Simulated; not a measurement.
# N4Ce2Sr2, PBE: a self-consistent calculation at fixed positions

Program: an electronic-structure code (development build), plane waves with its own PAW datasets. The cell matches entry 1532026 of the Crystallography Open Database, at 1.010 times its volume per atom.

## Input

Lengths are in Å, energies in eV and positions fractional. Keys for the starting density, mixing and convergence are left out.

```yaml
crystal:
  lattice:
    - [1.81671208, -1.04888563, 12.0104241]
    - [-1.81671208, 1.04887559, 6.00521205]
    - [1.81671208, 3.14663681, 0.0]
  atoms:
    - { symbol: "N", position: [0.2361, 0.2361, 0.0] }
    - { symbol: "N", position: [0.7361, 0.2361, 0.5] }
    - { symbol: "N", position: [0.2639, 0.7639, 0.5] }
    - { symbol: "N", position: [0.7639, 0.7639, 0.0] }
    - { symbol: Ce, position: [0.0, 0.5, 0.5] }
    - { symbol: Ce, position: [0.5, 0.5, 0.0] }
    - { symbol: Sr, position: [0.0, 0.0, 0.0] }
    - { symbol: Sr, position: [0.5, 0.0, 0.5] }
kpoints:
  mp_grid: { grid: [3, 6, 5], shift: [0.0, 0.5, 0.5] }
magnetization:
  spin_polarized: false
scf:
  occupations: { method: fermi_dirac, width: 0.0134 }
hamiltonian:
  pseudopotentials: { kind: paw }
  xc: pbe
basis:
  ecutwfc: 420
```

## Result

- Free energy: -21785.0034 eV per cell, -2723.1254 eV per atom (its zero depends on the PAW datasets)
- Energy extrapolated to zero smearing: -21785.0034 eV per cell
- Valence electrons: 64
- k-points at the start of the run: 27
- Spin: not polarised

Electrons near each atom are the smooth valence density's integral over a sphere (radii in Å: N 1.02, Ce 1.40, Sr 1.40). The spheres may overlap, only waves up to 11 Å⁻¹ are summed, and the values aren't ionic charges.

| Atom | Electrons |
|---|---|
| N 1 | 4.76 |
| N 2 | 4.76 |
| N 3 | 4.76 |
| N 4 | 4.76 |
| Ce 5 | 9.46 |
| Ce 6 | 9.46 |
| Sr 7 | 8.14 |
| Sr 8 | 8.14 |

Long-wave Fourier components of the smooth valence density, as its integral over the cell times exp(-iG·r), in electrons:

| h k l | d, Å | Re | Im |
|---|---|---|---|
| 2 1 0 | 6.005 | -7.50 | 0.00 |
| 0 1 0 | 3.100 | 1.42 | 0.00 |
| 1 0 1 | 3.100 | 1.42 | 0.00 |
| 1 0 -1 | 3.100 | 1.42 | 0.00 |
| 4 2 0 | 3.003 | 6.20 | 0.00 |
| 2 0 0 | 2.971 | 4.47 | 0.00 |
| 1 1 -1 | 2.971 | 4.48 | 0.00 |
| 1 1 1 | 2.971 | 4.48 | 0.00 |
| 3 1 1 | 2.579 | 25.9 | 0.00 |
| 3 1 -1 | 2.579 | 25.9 | 0.00 |
| 2 2 0 | 2.579 | 25.9 | 0.00 |
| 4 1 0 | 2.370 | 5.71 | 0.00 |
| 3 2 1 | 2.370 | 5.71 | 0.00 |
| 3 2 -1 | 2.370 | 5.71 | 0.00 |

This state isn't known to be the ground state.
